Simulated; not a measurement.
# In2Se2, Hartree-Fock: a self-consistent calculation at fixed positions

Program: an electronic-structure code (development build), plane waves with its own PAW datasets. The cell is a known structure type with other elements put in, then strained and with its atoms displaced. It was generated, and needn't be a real material.

## Input

Lengths are in Å, energies in eV and positions fractional. Keys for the starting density, mixing and convergence are left out.

```yaml
crystal:
  lattice:
    - [4.256613, -0.008339, -0.026989]
    - [2.139507, -5.782898, 0.001054]
    - [0.027898, 0.011196, -4.497002]
  atoms:
    - { symbol: In, position: [0.387666, 0.153417, 0.707267] }
    - { symbol: In, position: [0.582008, 0.820833, 0.310787] }
    - { symbol: Se, position: [0.06119, 0.701143, 0.751986] }
    - { symbol: Se, position: [0.935805, 0.284149, 0.194204] }
kpoints:
  mp_grid: { grid: [3, 2, 3], shift: [0, 0, 0] }
magnetization:
  spin_polarized: false
scf:
  occupations: { method: fermi_dirac }
hamiltonian:
  pseudopotentials: { kind: paw }
  xc: hf
basis:
  ecutwfc: 420
```

## Result

The hybrid ran on the mesh above. Its free energy and density were then corrected to a 5×3×4 mesh, by adding the change that a PBE run showed between the two meshes.

- Free energy: -21936.4457 eV per cell, -5484.1114 eV per atom (its zero depends on the PAW datasets)
- Valence electrons: 58
- k-points at the start of the run: 10
- Spin: not polarised

Electrons near each atom are the smooth valence density's integral over a sphere (radii in Å: In 1.40, Se 1.40). The spheres may overlap, only waves up to 11 Å⁻¹ are summed, and the values aren't ionic charges.

| Atom | Electrons |
|---|---|
| In 1 | 11.21 |
| In 2 | 11.21 |
| Se 3 | 14.90 |
| Se 4 | 14.89 |

Long-wave Fourier components of the smooth valence density, as its integral over the cell times exp(-iG·r), in electrons:

| h k l | d, Å | Re | Im |
|---|---|---|---|
| 0 1 0 | 5.779 | 3.44 | 0.53 |
| 0 0 1 | 4.497 | -1.50 | 1.15 |
| 1 1 0 | 3.999 | -13.0 | -2.69 |
| 1 0 0 | 3.989 | 8.59 | -1.22 |
| 0 1 -1 | 3.558 | 5.12 | -4.97 |
| 0 1 1 | 3.540 | -12.4 | -4.87 |
| 1 0 1 | 3.004 | 23.7 | 2.56 |
| 1 1 1 | 3.003 | -21.6 | -4.80 |
| 1 1 -1 | 2.974 | 31.4 | -0.10 |
| 1 0 -1 | 2.964 | -8.48 | 0.11 |
| 0 2 0 | 2.889 | -25.2 | -2.86 |
| 1 2 0 | 2.862 | -22.0 | -2.46 |
| 1 -1 0 | 2.851 | -11.6 | 0.49 |
| 0 2 -1 | 2.436 | -20.1 | -0.86 |

This state isn't known to be the ground state.
